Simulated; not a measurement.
# Cd6Y, a composed functional: a self-consistent calculation at fixed positions

Program: an electronic-structure code (development build), plane waves with its own PAW datasets. The cell is a crystal's, with a point defect. It was generated, and needn't be a real material.

## Input

Lengths are in Å, energies in eV and positions fractional. Keys for the starting density, mixing and convergence are left out.

```yaml
crystal:
  lattice:
    - [3.424565, 5.284241, 0.076807]
    - [3.267739, -5.182558, -0.122025]
    - [0.031051, -0.088526, -4.725198]
  atoms:
    - { symbol: Cd, position: [0.813635, 0.162584, 0.747957] }
    - { symbol: Cd, position: [0.174248, 0.828314, 0.261071] }
    - { symbol: "Y", position: [0.372261, 0.642503, 0.747403] }
    - { symbol: Cd, position: [0.305552, 0.1164, 0.738771] }
    - { symbol: Cd, position: [0.692224, 0.875254, 0.252435] }
    - { symbol: Cd, position: [0.119714, 0.2969, 0.26628] }
    - { symbol: Cd, position: [0.888132, 0.693044, 0.741794] }
kpoints:
  mp_grid: { grid: [2, 2, 3], shift: [0, 0, 0] }
magnetization:
  spin_polarized: false
scf:
  occupations: { method: fermi_dirac }
hamiltonian:
  pseudopotentials: { kind: paw }
  xc: { exchange: pbesol, correlation: pbesol, exx: { coeff: 0.263 } }
basis:
  ecutwfc: 420
```

## Result

The hybrid ran on the mesh above. Its free energy and density were then corrected to a 3×3×4 mesh, by adding the change that a PBEsol run showed between the two meshes.

- Free energy: -53062.1296 eV per cell, -7580.3042 eV per atom (its zero depends on the PAW datasets)
- Valence electrons: 131
- k-points at the start of the run: 8
- Spin: not polarised

Electrons near each atom are the smooth valence density's integral over a sphere (radii in Å: Cd 1.40, Y 1.40). The spheres may overlap, only waves up to 11 Å⁻¹ are summed, and the values aren't ionic charges.

| Atom | Electrons |
|---|---|
| Cd 1 | 18.79 |
| Cd 2 | 18.86 |
| Y 3 | 8.87 |
| Cd 4 | 18.85 |
| Cd 5 | 18.85 |
| Cd 6 | 18.81 |
| Cd 7 | 18.82 |

Long-wave Fourier components of the smooth valence density, as the integral over the cell of the density times exp(-iG·r), in electrons:

| h k l | d, Å | Re | Im |
|---|---|---|---|
| 1 0 0 | 5.715 | 23.0 | -6.30 |
| 0 1 0 | 5.559 | 26.4 | 7.42 |
| 1 -1 0 | 5.229 | 6.03 | 6.92 |
| 0 0 1 | 4.722 | -5.54 | 7.77 |
| 0 1 1 | 3.657 | 12.7 | -3.06 |
| 1 0 -1 | 3.656 | 12.7 | 6.75 |
| 1 0 1 | 3.625 | -16.1 | -2.35 |
| 1 -1 -1 | 3.573 | -24.9 | 3.82 |
| 0 1 -1 | 3.543 | -14.0 | 3.82 |
| 1 -1 1 | 3.440 | 23.1 | -2.33 |
| 1 1 0 | 3.345 | -16.4 | 0.34 |
| 2 -1 0 | 3.131 | -25.5 | -6.15 |
| 1 -2 0 | 3.053 | -24.7 | -0.88 |
| 2 0 0 | 2.857 | -33.5 | 3.07 |

This state isn't known to be the ground state.
